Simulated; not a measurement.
# B2Na2P4K4, PBEsol: a self-consistent calculation at fixed positions

Program: an electronic-structure code (development build), plane waves with its own PAW datasets. The cell is disordered. It was generated, and needn't be a real material.

## Input

Lengths are in Å, energies in eV and positions fractional. Keys for the starting density, mixing and convergence are left out.

```yaml
crystal:
  lattice:
    - [6.78154, 1.154222, -0.556869]
    - [-1.926067, 6.104757, -0.404781]
    - [1.058055, -0.030813, 8.391643]
  atoms:
    - { symbol: B, position: [0.426244, 0.846841, 0.910339] }
    - { symbol: Na, position: [0.302617, 0.696944, 0.603988] }
    - { symbol: Na, position: [0.854447, 0.401889, 0.78827] }
    - { symbol: P, position: [0.3265, 0.40128, 0.242321] }
    - { symbol: P, position: [0.570995, 0.641252, 0.084217] }
    - { symbol: K, position: [0.018755, 0.836543, 0.05677] }
    - { symbol: K, position: [0.343, 0.282748, 0.847483] }
    - { symbol: B, position: [0.424417, 0.06118, 0.1446] }
    - { symbol: P, position: [0.715637, 0.814217, 0.74586] }
    - { symbol: P, position: [0.995278, 0.331623, 0.100755] }
    - { symbol: K, position: [0.065795, 0.104893, 0.47009] }
    - { symbol: K, position: [0.739176, 0.54384, 0.409196] }
kpoints:
  mp_grid: { grid: [3, 3, 2], shift: [0.0, 0.5, 0.0] }
magnetization:
  spin_polarized: false
scf:
  occupations: { method: fermi_dirac }
  lower_state_search: "off"
hamiltonian:
  pseudopotentials: { kind: paw }
  xc: pbesol
basis:
  ecutwfc: 420
```

## Result

- Free energy: -12274.8692 eV per cell, -1022.9058 eV per atom (its zero depends on the PAW datasets)
- Energy extrapolated to zero smearing: -12274.7631 eV per cell
- Valence electrons: 80
- k-points at the start of the run: 10
- Spin: not polarised

Electrons near each atom are the smooth valence density's integral over a sphere (radii in Å: B 1.15, Na 1.40, P 1.39, K 1.40). The spheres may overlap, only waves up to 11 Å⁻¹ are summed, and the values aren't ionic charges.

| Atom | Electrons |
|---|---|
| B 1 | 2.19 |
| Na 2 | 8.21 |
| Na 3 | 8.24 |
| P 4 | 4.16 |
| P 5 | 4.10 |
| K 6 | 7.87 |
| K 7 | 7.87 |
| B 8 | 2.05 |
| P 9 | 4.10 |
| P 10 | 4.12 |
| K 11 | 7.82 |
| K 12 | 7.85 |

Long-wave Fourier components of the smooth valence density, as its integral over the cell times exp(-iG·r), in electrons:

| h k l | d, Å | Re | Im |
|---|---|---|---|
| 0 0 1 | 8.409 | 4.59 | 5.73 |
| 1 0 0 | 6.839 | 5.37 | -3.86 |
| 0 1 0 | 6.328 | -10.7 | 1.77 |
| 1 0 1 | 5.383 | -1.13 | -3.15 |
| 0 1 -1 | 5.315 | 2.14 | -0.10 |
| 1 0 -1 | 5.232 | -1.20 | 2.24 |
| 1 -1 0 | 4.971 | 8.72 | -3.51 |
| 0 1 1 | 4.832 | 2.44 | -4.10 |
| 1 -1 1 | 4.478 | -3.92 | -13.9 |
| 1 1 0 | 4.376 | 1.72 | -14.2 |
| 0 0 2 | 4.205 | 3.23 | 0.32 |
| 1 -1 -1 | 4.105 | 3.35 | 4.69 |
| 1 1 -1 | 3.963 | -9.28 | 11.0 |
| 1 1 1 | 3.805 | -6.97 | 8.64 |

This state isn't known to be the ground state.
